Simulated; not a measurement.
# As6Er2, PBE: a self-consistent calculation at fixed positions

Program: an electronic-structure code (development build), plane waves with its own PAW datasets. The cell is a known structure type with other elements put in, at an estimated volume. It was generated, and needn't be a real material.

## Input

Lengths are in Å, energies in eV and positions fractional. Keys for the starting density, mixing and convergence are left out.

```yaml
crystal:
  lattice:
    - [0.0, 4.628936, 0.0]
    - [4.628936, 0.0, 0.0]
    - [2.314468, 2.314468, -10.001987]
  atoms:
    - { symbol: As, position: [0.5, 0.0, 0.0] }
    - { symbol: As, position: [0.0, 0.5, 0.0] }
    - { symbol: As, position: [0.75, 0.25, 0.5] }
    - { symbol: As, position: [0.25, 0.75, 0.5] }
    - { symbol: As, position: [0.37498, 0.37498, 0.25004] }
    - { symbol: As, position: [0.62502, 0.62502, 0.74996] }
    - { symbol: Er, position: [0.11886, 0.11886, 0.76228] }
    - { symbol: Er, position: [0.88114, 0.88114, 0.23772] }
kpoints:
  mp_grid: { grid: [4, 4, 2], shift: [0.5, 0.5, 0.0] }
magnetization:
  spin_polarized: false
scf:
  occupations: { method: fermi_dirac }
  lower_state_search: "off"
hamiltonian:
  pseudopotentials: { kind: paw }
  xc: pbe
basis:
  ecutwfc: 420
```

## Result

- Free energy: -53310.7890 eV per cell, -6663.8486 eV per atom (its zero depends on the PAW datasets)
- Energy extrapolated to zero smearing: -53310.2219 eV per cell
- Valence electrons: 134
- k-points at the start of the run: 12
- Spin: not polarised

Electrons near each atom are the smooth valence density's integral over a sphere (radii in Å: As 1.40, Er 1.40). The spheres may overlap, only waves up to 11 Å⁻¹ are summed, and the values aren't ionic charges.

| Atom | Electrons |
|---|---|
| As 1 | 13.63 |
| As 2 | 13.63 |
| As 3 | 13.58 |
| As 4 | 13.58 |
| As 5 | 13.64 |
| As 6 | 13.64 |
| Er 7 | 19.82 |
| Er 8 | 19.82 |

Long-wave Fourier components of the smooth valence density, as its integral over the cell times exp(-iG·r), in electrons:

| h k l | d, Å | Re | Im |
|---|---|---|---|
| 0 0 1 | 10.002 | 3.22 | 0.00 |
| 0 0 2 | 5.001 | -10.9 | 0.00 |
| 0 1 0 | 4.510 | 8.63 | 0.00 |
| 0 1 1 | 4.510 | 8.62 | 0.00 |
| 1 0 0 | 4.510 | 8.63 | 0.00 |
| 1 0 1 | 4.510 | 8.62 | 0.00 |
| 0 1 2 | 3.803 | -4.28 | 0.00 |
| 0 1 -1 | 3.803 | -4.28 | 0.00 |
| 1 0 2 | 3.803 | -4.28 | 0.00 |
| 1 0 -1 | 3.803 | -4.28 | 0.00 |
| 0 0 3 | 3.334 | -7.12 | 0.00 |
| 1 1 1 | 3.273 | 9.43 | 0.00 |
| 1 -1 0 | 3.273 | 9.43 | 0.00 |
| 1 1 0 | 3.111 | 2.26 | 0.00 |

This state isn't known to be the ground state.
